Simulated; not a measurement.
# N2Ti2I2, a composed functional: a self-consistent calculation at fixed positions

Program: an electronic-structure code (development build), plane waves with its own PAW datasets. The cell is strained, with displaced atoms. It was generated, and needn't be a real material.

## Input

Lengths are in Å, energies in eV and positions fractional. Keys for the starting density, mixing and convergence are left out.

```yaml
crystal:
  lattice:
    - [4.012279, -0.021764, -0.009622]
    - [-0.019411, 3.56309, 0.017169]
    - [-0.021864, 0.04374, 9.031449]
  atoms:
    - { symbol: "N", position: [0.946746, 0.038574, 0.990069] }
    - { symbol: "N", position: [0.484308, 0.479018, 0.018304] }
    - { symbol: Ti, position: [0.029289, 0.583573, 0.070986] }
    - { symbol: Ti, position: [0.458807, 0.970503, 0.907075] }
    - { symbol: I, position: [0.942135, 0.049331, 0.308657] }
    - { symbol: I, position: [0.475222, 0.513004, 0.695462] }
kpoints:
  mp_grid: { grid: [3, 4, 1], shift: [0, 0, 0] }
magnetization:
  spin_polarized: false
scf:
  occupations: { method: fermi_dirac }
hamiltonian:
  pseudopotentials: { kind: paw }
  xc:
    exchange: pbe
    correlation: pbe
    exx: { coeff: 0.13, omega: 0.225 }
basis:
  ecutwfc: 420
```

## Result

The hybrid ran on the mesh above. Its free energy and density were then corrected to a 5×5×2 mesh, by adding the change that a PBE run showed between the two meshes.

- Free energy: -20802.4723 eV per cell, -3467.0787 eV per atom (its zero depends on the PAW datasets)
- Valence electrons: 68
- k-points at the start of the run: 7
- Spin: not polarised

Electrons near each atom are the smooth valence density's integral over a sphere (radii in Å: N 1.02, Ti 1.40, I 1.40). The spheres may overlap, only waves up to 11 Å⁻¹ are summed, and the values aren't ionic charges.

| Atom | Electrons |
|---|---|
| N 1 | 5.01 |
| N 2 | 4.95 |
| Ti 3 | 11.73 |
| Ti 4 | 11.35 |
| I 5 | 15.16 |
| I 6 | 15.23 |

Long-wave Fourier components of the smooth valence density, as its integral over the cell times exp(-iG·r), in electrons:

| h k l | d, Å | Re | Im |
|---|---|---|---|
| 0 0 1 | 9.031 | 17.9 | 1.14 |
| 0 0 2 | 4.516 | -2.18 | 1.45 |
| 1 0 0 | 4.012 | -0.71 | -0.40 |
| 1 0 -1 | 3.673 | -5.59 | 25.3 |
| 1 0 1 | 3.660 | 6.43 | -31.5 |
| 0 1 0 | 3.563 | 0.37 | 1.59 |
| 0 1 1 | 3.325 | -2.99 | -8.14 |
| 0 1 -1 | 3.303 | 3.24 | 16.6 |
| 0 0 3 | 3.010 | 24.9 | -1.15 |
| 1 0 -2 | 3.006 | 5.34 | -4.15 |
| 1 0 2 | 2.992 | -0.52 | -0.43 |
| 0 1 2 | 2.810 | 3.48 | 27.1 |
| 0 1 -2 | 2.784 | -4.32 | -20.7 |
| 1 -1 0 | 2.679 | 9.10 | 6.78 |

This state isn't known to be the ground state.
